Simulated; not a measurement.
# Cm2Bi2, PBE +U: a self-consistent calculation at fixed positions

Program: an electronic-structure code (development build), plane waves with its own PAW datasets. The cell is a known structure type with other elements put in, at an estimated volume. It was generated, and needn't be a real material.

## Input

Lengths are in Å, energies in eV and positions fractional. Keys for the starting density, mixing and convergence are left out.

```yaml
crystal:
  lattice:
    - [3.20211179, 6.40422359, 3.20211179]
    - [3.20211179, 0.0, 3.20211179]
    - [-3.20211179, 0.0, 3.20211179]
  atoms:
    - { symbol: Cm, position: [0.0, 0.0, 0.0], spin: -0.86 }
    - { symbol: Cm, position: [0.5, 0.0, 0.5], spin: 6.07 }
    - { symbol: Bi, position: [0.0, 0.5, 0.5] }
    - { symbol: Bi, position: [0.5, 0.5, 0.0] }
kpoints:
  mp_grid: { grid: [3, 5, 4], shift: [0.0, 0.5, 0.5] }
magnetization:
  spin_polarized: true
scf:
  occupations: { method: fermi_dirac }
hamiltonian:
  pseudopotentials: { kind: paw }
  xc: pbe
  hubbard:
    projectors: all-electron-ortho-atomic
    sites: [{ species: Cm, l: f, u: 7.67, j: 0.79 }]
basis:
  ecutwfc: 420
```

## Result

- Free energy: -57183.9208 eV per cell, -14295.9802 eV per atom (its zero depends on the PAW datasets)
- Valence electrons: 66
- Spin: collinear
- Total spin moment of the cell: about 0.0 μB

Electrons near each atom are the smooth valence density's integral over a sphere (radii in Å: Cm 1.40, Bi 1.40). The spheres may overlap, only waves up to 11 Å⁻¹ are summed, and the values aren't ionic charges. The spin moments are the program's own, from other spheres that don't overlap.

| Atom | Electrons | Spin moment, μB |
|---|---|---|
| Cm 1 | 15.26 | -7.00 |
| Cm 2 | 15.26 | 7.00 |
| Bi 3 | 13.08 | 0.05 |
| Bi 4 | 13.08 | -0.05 |

Long-wave Fourier components of the smooth valence density, as its integral over the cell times exp(-iG·r), in electrons:

| h k l | d, Å | Re | Im |
|---|---|---|---|
| 0 1 0 | 3.697 | 3.44 | 0.00 |
| 1 0 1 | 3.697 | 3.45 | 0.00 |
| 1 0 -1 | 3.697 | 3.45 | 0.00 |
| 2 1 0 | 3.697 | 3.45 | 0.00 |
| 2 0 0 | 3.202 | 37.1 | 0.00 |
| 1 1 1 | 3.202 | 37.1 | 0.00 |
| 1 1 -1 | 3.202 | 37.1 | 0.00 |
| 1 -1 -1 | 2.264 | 24.2 | 0.00 |
| 1 -1 1 | 2.264 | 24.2 | 0.00 |
| 3 1 1 | 2.264 | 24.2 | 0.00 |
| 3 1 -1 | 2.264 | 24.2 | 0.00 |
| 0 0 2 | 2.264 | 24.2 | 0.00 |
| 2 2 0 | 2.264 | 24.2 | 0.00 |
| 2 -1 0 | 1.931 | 2.32 | 0.00 |

This state isn't known to be the ground state. An open f shell has many self-consistent states, and a run often ends in a higher one.
